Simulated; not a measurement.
# Sn4Pd4Sm4, r2SCAN +U: a self-consistent calculation at fixed positions

Program: an electronic-structure code (development build), plane waves with its own PAW datasets. The cell is a slab in vacuum. It was generated, and needn't be a real material.

## Input

Lengths are in Å, energies in eV and positions fractional. Keys for the starting density, mixing and convergence are left out.

```yaml
crystal:
  lattice:
    - [7.981004, 0.0, 0.0]
    - [-0.124245, -4.577363, 0.0]
    - [0.0, 0.0, 15.754597]
  atoms:
    - { symbol: Sn, position: [0.354099, 0.302611, 0.098613] }
    - { symbol: Sn, position: [0.879579, 0.757148, 0.051882] }
    - { symbol: Sn, position: [0.10116, 0.292852, 0.306118] }
    - { symbol: Sn, position: [0.6396, 0.729899, 0.268648] }
    - { symbol: Pd, position: [0.129758, 0.302319, 0.025841] }
    - { symbol: Pd, position: [0.586026, 0.714993, 0.0845] }
    - { symbol: Pd, position: [0.387167, 0.167167, 0.299827] }
    - { symbol: Pd, position: [0.938659, 0.815314, 0.29846] }
    - { symbol: Sm, position: [0.690585, 0.254307, 0.397306] }
    - { symbol: Sm, position: [0.199835, 0.74848, 0.179297] }
    - { symbol: Sm, position: [0.784852, 0.249825, 0.189181] }
    - { symbol: Sm, position: [0.270474, 0.729573, 0.409526] }
kpoints:
  mp_grid: { grid: [3, 4, 1], shift: [0.0, 0.0, 0.0] }
magnetization:
  spin_polarized: false
scf:
  occupations: { method: fermi_dirac }
hamiltonian:
  pseudopotentials: { kind: paw }
  xc: r2scan
  hubbard:
    projectors: all-electron-ortho-atomic
    sites: [{ species: Sm, l: f, u_eff: 2.71 }]
basis:
  ecutwfc: 500
```

## Result

- Free energy: -85107.5154 eV per cell, -7092.2929 eV per atom (its zero depends on the PAW datasets)
- Energy extrapolated to zero smearing: -85107.3112 eV per cell
- Valence electrons: 192
- k-points at the start of the run: 7
- Spin: not polarised

Electrons near each atom are the smooth valence density's integral over a sphere (radii in Å: Sn 1.40, Pd 1.40, Sm 1.40). The spheres may overlap, only waves up to 11 Å⁻¹ are summed, and the values aren't ionic charges.

| Atom | Electrons |
|---|---|
| Sn 1 | 12.79 |
| Sn 2 | 12.32 |
| Sn 3 | 12.73 |
| Sn 4 | 12.59 |
| Pd 5 | 17.52 |
| Pd 6 | 17.38 |
| Pd 7 | 17.52 |
| Pd 8 | 17.62 |
| Sm 9 | 13.81 |
| Sm 10 | 13.90 |
| Sm 11 | 13.89 |
| Sm 12 | 13.82 |

Eigenvalues of the Hubbard occupation matrices (for one spin):

- Sm 9 4f: 0.00 0.00 0.00 0.00 0.96 0.96 0.97
- Sm 10 4f: 0.00 0.00 0.01 0.01 0.92 0.93 0.95
- Sm 11 4f: 0.00 0.00 0.01 0.01 0.91 0.92 0.97
- Sm 12 4f: 0.00 0.00 0.00 0.00 0.95 0.96 0.97

Long-wave Fourier components of the smooth valence density, as the integral over the cell of the density times exp(-iG·r), in electrons:

| h k l | d, Å | Re | Im |
|---|---|---|---|
| 0 0 1 | 15.755 | 26.9 | -131 |
| 1 0 0 | 7.978 | 4.04 | -7.85 |
| 0 0 2 | 7.877 | -20.8 | -3.15 |
| 1 0 1 | 7.117 | 5.23 | -1.01 |
| 1 0 -1 | 7.117 | 8.01 | -0.84 |
| 1 0 2 | 5.605 | 3.20 | -2.57 |
| 1 0 -2 | 5.605 | -4.55 | -11.5 |
| 0 0 3 | 5.252 | 38.1 | -24.4 |
| 0 1 0 | 4.577 | -3.90 | 1.97 |
| 0 1 1 | 4.396 | -8.14 | -0.11 |
| 0 1 -1 | 4.396 | -14.2 | 6.24 |
| 1 0 3 | 4.386 | 9.12 | 7.86 |
| 1 0 -3 | 4.386 | 19.9 | -20.8 |
| 1 -1 0 | 4.018 | 16.0 | 1.21 |

This state isn't known to be the ground state. Spin polarisation was switched off, and a magnetic state may lie much lower.
